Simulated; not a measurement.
# BiF3, a composed functional: a self-consistent calculation at fixed positions

Program: an electronic-structure code (development build), plane waves with its own PAW datasets. The cell matches entry 7202532 of the Crystallography Open Database, at 1.007 times its volume per atom.

## Input

Lengths are in Å, energies in eV and positions fractional. Keys for the starting density, mixing and convergence are left out.

```yaml
crystal:
  lattice:
    - [0.0, 2.89875113, 2.89875113]
    - [2.89875113, 0.0, 2.89875113]
    - [2.89875113, 2.89875113, 0.0]
  atoms:
    - { symbol: Bi, position: [0.0, 0.0, 0.0] }
    - { symbol: F, position: [0.5, 0.5, 0.5] }
    - { symbol: F, position: [0.25, 0.25, 0.25] }
    - { symbol: F, position: [0.75, 0.75, 0.75] }
kpoints:
  mp_grid: { grid: [5, 5, 5], shift: [0.0, 0.0, 0.0] }
magnetization:
  spin_polarized: false
scf:
  occupations: { method: fermi_dirac }
  lower_state_search: "off"
hamiltonian:
  pseudopotentials: { kind: paw }
  xc: { exchange: r2scan, correlation: pbe }
basis:
  ecutwfc: 500
```

## Result

- Free energy: -14839.3831 eV per cell, -3709.8458 eV per atom (its zero depends on the PAW datasets)
- Energy extrapolated to zero smearing: -14839.3831 eV per cell
- Valence electrons: 36
- k-points at the start of the run: 10
- Spin: not polarised

Electrons near each atom are the smooth valence density's integral over a sphere (radii in Å: Bi 1.40, F 0.96). The spheres may overlap, only waves up to 11 Å⁻¹ are summed, and the values aren't ionic charges.

| Atom | Electrons |
|---|---|
| Bi 1 | 12.20 |
| F 2 | 6.72 |
| F 3 | 6.73 |
| F 4 | 6.73 |

Long-wave Fourier components of the smooth valence density, as its integral over the cell times exp(-iG·r), in electrons:

| h k l | d, Å | Re | Im |
|---|---|---|---|
| 0 0 1 | 3.347 | 2.70 | 0.00 |
| 0 1 0 | 3.347 | 2.70 | 0.00 |
| 1 0 0 | 3.347 | 2.70 | 0.00 |
| 1 1 1 | 3.347 | 2.70 | 0.00 |
| 0 1 1 | 2.899 | 2.15 | 0.00 |
| 1 0 1 | 2.899 | 2.15 | 0.00 |
| 1 1 0 | 2.899 | 2.15 | 0.00 |
| 0 1 -1 | 2.050 | 17.1 | 0.00 |
| 1 0 -1 | 2.050 | 17.1 | 0.00 |
| 1 1 2 | 2.050 | 17.1 | 0.00 |
| 1 -1 0 | 2.050 | 17.1 | 0.00 |
| 1 2 1 | 2.050 | 17.1 | 0.00 |
| 2 1 1 | 2.050 | 17.1 | 0.00 |
| 0 1 2 | 1.748 | 0.08 | 0.00 |

This state isn't known to be the ground state.
